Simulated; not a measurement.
# W2P6, PBEsol with spin-orbit coupling: a self-consistent calculation at fixed positions

Program: an electronic-structure code (development build), plane waves with its own PAW datasets. The cell is a known structure type with other elements put in, at an estimated volume. It was generated, and needn't be a real material.

## Input

Lengths are in Å, energies in eV and positions fractional. Keys for the starting density, mixing and convergence are left out.

```yaml
crystal:
  lattice:
    - [5.22223725, 0.0, 0.0]
    - [0.0, 5.22223725, 0.0]
    - [0.0, 0.0, 5.22223725]
  atoms:
    - { symbol: W, position: [0.0, 0.0, 0.0], spin: 1, spin_axis: [0.0, 0.0, 1.0] }
    - { symbol: W, position: [0.5, 0.5, 0.5], spin: 1, spin_axis: [0.0, 0.0, 1.0] }
    - { symbol: P, position: [0.25, 0.0, 0.5] }
    - { symbol: P, position: [0.5, 0.75, 0.0] }
    - { symbol: P, position: [0.75, 0.0, 0.5] }
    - { symbol: P, position: [0.5, 0.25, 0.0] }
    - { symbol: P, position: [0.0, 0.5, 0.75] }
    - { symbol: P, position: [0.0, 0.5, 0.25] }
kpoints:
  mp_grid: { grid: [4, 4, 4], shift: [0.0, 0.0, 0.0] }
magnetization:
  noncollinear: true
  spin_orbit: true
scf:
  occupations: { method: fermi_dirac }
hamiltonian:
  pseudopotentials: { kind: paw_fr }
  xc: pbesol
basis:
  ecutwfc: 420
```

## Result

- Free energy: -24996.8981 eV per cell, -3124.6123 eV per atom (its zero depends on the PAW datasets)
- Energy extrapolated to zero smearing: -24996.8151 eV per cell
- Valence electrons: 58
- k-points at the start of the run: 18
- Spin: spinor wavefunctions, with every site's spin moment under 0.01 μB

Electrons near each atom are the smooth valence density's integral over a sphere (radii in Å: W 1.40, P 1.39). The spheres may overlap, only waves up to 11 Å⁻¹ are summed, and the values aren't ionic charges.

| Atom | Electrons |
|---|---|
| W 1 | 11.97 |
| W 2 | 11.97 |
| P 3 | 4.24 |
| P 4 | 4.24 |
| P 5 | 4.24 |
| P 6 | 4.24 |
| P 7 | 4.24 |
| P 8 | 4.24 |

Long-wave Fourier components of the smooth valence density, as its integral over the cell times exp(-iG·r), in electrons:

| h k l | d, Å | Re | Im |
|---|---|---|---|
| 0 1 1 | 3.693 | 12.8 | 0.00 |
| 0 1 -1 | 3.693 | 12.8 | 0.00 |
| 1 0 1 | 3.693 | 12.8 | 0.00 |
| 1 0 -1 | 3.693 | 12.8 | 0.00 |
| 1 1 0 | 3.693 | 12.8 | 0.00 |
| 1 -1 0 | 3.693 | 12.8 | 0.00 |
| 0 0 2 | 2.611 | 14.3 | 0.00 |
| 0 2 0 | 2.611 | 14.3 | 0.00 |
| 2 0 0 | 2.611 | 14.3 | 0.00 |
| 0 1 2 | 2.336 | 3.12 | 0.00 |
| 0 1 -2 | 2.336 | 3.12 | 0.00 |
| 0 2 1 | 2.336 | -3.12 | 0.00 |
| 0 2 -1 | 2.336 | -3.12 | 0.00 |
| 1 0 2 | 2.336 | -3.12 | 0.00 |

This state isn't known to be the ground state.
